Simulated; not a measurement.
# Na8C8, PBE: a self-consistent calculation at fixed positions

Program: an electronic-structure code (development build), plane waves with its own PAW datasets. The cell is disordered. It was generated, and needn't be a real material.

## Input

Lengths are in Å, energies in eV and positions fractional. Keys for the starting density, mixing and convergence are left out.

```yaml
crystal:
  lattice:
    - [6.446259, -1.351132, 0.46292]
    - [-0.056532, 7.271003, 0.783977]
    - [-0.487524, -0.211828, 6.333836]
  atoms:
    - { symbol: Na, position: [0.24164, 0.962559, 0.473003] }
    - { symbol: Na, position: [0.850444, 0.627567, 0.448644] }
    - { symbol: Na, position: [0.788602, 0.385611, 0.057007] }
    - { symbol: Na, position: [0.546086, 0.688487, 0.062719] }
    - { symbol: Na, position: [0.635311, 0.031466, 0.754807] }
    - { symbol: Na, position: [0.879307, 0.009867, 0.195664] }
    - { symbol: Na, position: [0.427239, 0.37556, 0.746722] }
    - { symbol: Na, position: [0.141178, 0.659699, 0.832984] }
    - { symbol: C, position: [0.403132, 0.336678, 0.18033] }
    - { symbol: C, position: [0.543894, 0.124216, 0.252939] }
    - { symbol: C, position: [0.399165, 0.523207, 0.392476] }
    - { symbol: C, position: [0.144211, 0.319068, 0.020764] }
    - { symbol: C, position: [0.540702, 0.788246, 0.459412] }
    - { symbol: C, position: [0.302884, 0.919157, 0.071938] }
    - { symbol: C, position: [0.704528, 0.282029, 0.458843] }
    - { symbol: C, position: [0.115934, 0.085862, 0.869192] }
kpoints:
  mp_grid: { grid: [3, 3, 3], shift: [0.0, 0.5, 0.5] }
magnetization:
  spin_polarized: false
scf:
  occupations: { method: fermi_dirac }
  lower_state_search: "off"
hamiltonian:
  pseudopotentials: { kind: paw }
  xc: pbe
total_charge: -1
basis:
  ecutwfc: 420
```

## Result

- Free energy: -13865.8674 eV per cell, -866.6167 eV per atom (its zero depends on the PAW datasets)
- Energy extrapolated to zero smearing: -13865.7495 eV per cell
- Valence electrons: 105
- k-points at the start of the run: 14
- Spin: not polarised

Electrons near each atom are the smooth valence density's integral over a sphere (radii in Å: Na 1.40, C 1.06). The spheres may overlap, only waves up to 11 Å⁻¹ are summed, and the values aren't ionic charges.

| Atom | Electrons |
|---|---|
| Na 1 | 8.34 |
| Na 2 | 8.34 |
| Na 3 | 8.41 |
| Na 4 | 8.42 |
| Na 5 | 8.31 |
| Na 6 | 8.34 |
| Na 7 | 8.39 |
| Na 8 | 8.29 |
| C 9 | 3.29 |
| C 10 | 3.26 |
| C 11 | 3.22 |
| C 12 | 3.30 |
| C 13 | 3.20 |
| C 14 | 3.15 |
| C 15 | 3.23 |
| C 16 | 3.20 |

Long-wave Fourier components of the smooth valence density, as its integral over the cell times exp(-iG·r), in electrons:

| h k l | d, Å | Re | Im |
|---|---|---|---|
| 0 1 0 | 7.139 | 1.06 | 0.43 |
| 1 0 0 | 6.463 | -12.4 | 3.03 |
| 0 0 1 | 6.338 | 7.16 | -4.56 |
| 1 -1 0 | 5.368 | -1.00 | -5.23 |
| 0 1 1 | 4.930 | -3.76 | -9.10 |
| 0 1 -1 | 4.570 | -5.76 | -3.14 |
| 1 0 1 | 4.565 | 12.9 | -2.54 |
| 1 0 -1 | 4.487 | -8.57 | 2.08 |
| 1 1 0 | 4.368 | 6.85 | 0.93 |
| 1 -1 -1 | 4.186 | -0.11 | 21.0 |
| 1 -1 1 | 4.012 | -0.23 | 6.55 |
| 1 1 1 | 3.699 | -8.95 | -6.07 |
| 0 2 0 | 3.570 | 10.0 | -1.11 |
| 1 1 -1 | 3.502 | 21.5 | 1.29 |

This state isn't known to be the ground state.
